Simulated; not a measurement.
# Ga2Sb2W6Sc2, a composed functional: a self-consistent calculation at fixed positions

Program: an electronic-structure code (development build), plane waves with its own PAW datasets. The cell is a stack of two films. It was generated, and needn't be a real material.

## Input

Lengths are in Å, energies in eV and positions fractional. Keys for the starting density, mixing and convergence are left out.

```yaml
crystal:
  lattice:
    - [4.14825, -0.062363, 0.02399]
    - [-0.062363, 4.044465, 0.044142]
    - [0.084864, 0.156152, 14.144482]
  atoms:
    - { symbol: Ga, position: [0.591943, 0.224835, 0.162745] }
    - { symbol: Ga, position: [0.085091, 0.73834, 0.379236] }
    - { symbol: Sb, position: [0.573342, 0.724688, 0.0543] }
    - { symbol: Sb, position: [0.085059, 0.21764, 0.271124] }
    - { symbol: W, position: [0.970247, 0.589395, 0.642442] }
    - { symbol: W, position: [0.972169, 0.619518, 0.898618] }
    - { symbol: W, position: [0.460034, 0.584244, 0.514422] }
    - { symbol: W, position: [0.45329, 0.586844, 0.77383] }
    - { symbol: W, position: [0.958168, 0.072277, 0.509085] }
    - { symbol: W, position: [0.957139, 0.094409, 0.771869] }
    - { symbol: Sc, position: [0.464675, 0.076313, 0.645101] }
    - { symbol: Sc, position: [0.462645, 0.109147, 0.90231] }
kpoints:
  mp_grid: { grid: [4, 5, 2], shift: [0.5, 0.5, 0.5] }
magnetization:
  spin_polarized: false
scf:
  occupations: { method: fermi_dirac, width: 0.0155 }
  lower_state_search: "off"
hamiltonian:
  pseudopotentials: { kind: paw }
  xc: { exchange: { slater: 0.77, pbe: 0.23 }, correlation: pbesol }
basis:
  ecutwfc: 420
```

## Result

- Free energy: -85064.3230 eV per cell, -7088.6936 eV per atom (its zero depends on the PAW datasets)
- Energy extrapolated to zero smearing: -85064.3168 eV per cell
- Valence electrons: 162
- k-points at the start of the run: 20
- Spin: not polarised

Electrons near each atom are the smooth valence density's integral over a sphere (radii in Å: Ga 1.40, Sb 1.40, W 1.40, Sc 1.40). The spheres may overlap, only waves up to 11 Å⁻¹ are summed, and the values aren't ionic charges.

| Atom | Electrons |
|---|---|
| Ga 1 | 12.25 |
| Ga 2 | 12.49 |
| Sb 3 | 13.35 |
| Sb 4 | 13.33 |
| W 5 | 12.77 |
| W 6 | 12.59 |
| W 7 | 12.52 |
| W 8 | 12.79 |
| W 9 | 12.53 |
| W 10 | 12.81 |
| Sc 11 | 10.34 |
| Sc 12 | 10.06 |

Long-wave Fourier components of the smooth valence density, as its integral over the cell times exp(-iG·r), in electrons:

| h k l | d, Å | Re | Im |
|---|---|---|---|
| 0 0 1 | 14.141 | -9.37 | 23.1 |
| 0 0 2 | 7.071 | -4.94 | -0.81 |
| 0 0 3 | 4.714 | -11.1 | 3.25 |
| 1 0 0 | 4.147 | 3.53 | -0.58 |
| 0 1 0 | 4.042 | -0.52 | 3.66 |
| 1 0 1 | 3.992 | -23.6 | 9.20 |
| 1 0 -1 | 3.966 | -18.9 | 14.2 |
| 0 1 1 | 3.910 | -11.2 | -6.08 |
| 0 1 -1 | 3.864 | 9.37 | 2.48 |
| 1 0 2 | 3.596 | 2.99 | 30.4 |
| 1 0 -2 | 3.558 | -25.2 | -18.3 |
| 0 1 2 | 3.543 | -12.7 | 23.1 |
| 0 0 4 | 3.535 | -0.92 | -4.00 |
| 0 1 -2 | 3.476 | 6.11 | 23.1 |

This state isn't known to be the ground state.
